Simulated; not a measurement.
# SrGe2Cd2, a composed functional: a self-consistent calculation at fixed positions

Program: an electronic-structure code (development build), plane waves with its own PAW datasets. The cell is strained, with displaced atoms. It was generated, and needn't be a real material.

## Input

Lengths are in Å, energies in eV and positions fractional. Keys for the starting density, mixing and convergence are left out.

```yaml
crystal:
  lattice:
    - [-0.012592, 4.575523, 0.000931]
    - [4.577841, -0.012592, 0.009987]
    - [2.269889, 2.280278, -5.86535]
  atoms:
    - { symbol: Sr, position: [0.073153, 0.078492, 0.96654] }
    - { symbol: Ge, position: [0.386663, 0.407537, 0.18345] }
    - { symbol: Ge, position: [0.634394, 0.624331, 0.7892] }
    - { symbol: Cd, position: [0.750458, 0.289484, 0.501001] }
    - { symbol: Cd, position: [0.23169, 0.717506, 0.528137] }
kpoints:
  mp_grid: { grid: [3, 3, 2], shift: [0, 0, 0] }
magnetization:
  spin_polarized: false
scf:
  occupations: { method: fermi_dirac }
hamiltonian:
  pseudopotentials: { kind: paw }
  xc:
    exchange: pbe
    correlation: pbe
    exx: [{ coeff: 0.254, omega: 0.898 }, { coeff: 0.094 }]
basis:
  ecutwfc: 420
```

## Result

The hybrid ran on the mesh above. Its free energy and density were then corrected to a 4×4×3 mesh, by adding the change that a PBE run showed between the two meshes.

- Free energy: -28654.2351 eV per cell, -5730.8470 eV per atom (its zero depends on the PAW datasets)
- Valence electrons: 78
- k-points at the start of the run: 10
- Spin: not polarised

Electrons near each atom are the smooth valence density's integral over a sphere (radii in Å: Sr 1.40, Ge 1.40, Cd 1.40). The spheres may overlap, only waves up to 11 Å⁻¹ are summed, and the values aren't ionic charges.

| Atom | Electrons |
|---|---|
| Sr 1 | 8.03 |
| Ge 2 | 12.91 |
| Ge 3 | 13.03 |
| Cd 4 | 18.71 |
| Cd 5 | 18.78 |

Long-wave Fourier components of the smooth valence density, as its integral over the cell times exp(-iG·r), in electrons:

| h k l | d, Å | Re | Im |
|---|---|---|---|
| 0 0 1 | 5.871 | -19.6 | 5.53 |
| 0 1 0 | 4.271 | -19.3 | -1.14 |
| 1 0 0 | 4.264 | -8.64 | -1.69 |
| 1 0 1 | 4.263 | -13.4 | -2.04 |
| 0 1 1 | 4.259 | -8.75 | -2.04 |
| 1 -1 0 | 3.245 | -2.78 | -1.33 |
| 1 1 1 | 3.227 | -4.44 | -3.36 |
| 0 1 -1 | 2.981 | 18.2 | -3.59 |
| 1 0 -1 | 2.975 | 8.04 | -4.67 |
| 1 0 2 | 2.974 | 4.05 | 0.45 |
| 0 1 2 | 2.968 | 7.38 | 0.27 |
| 0 0 2 | 2.935 | 14.8 | -5.53 |
| 1 -1 1 | 2.843 | 37.0 | 1.64 |
| 1 -1 -1 | 2.837 | 34.0 | 3.36 |

This state isn't known to be the ground state.
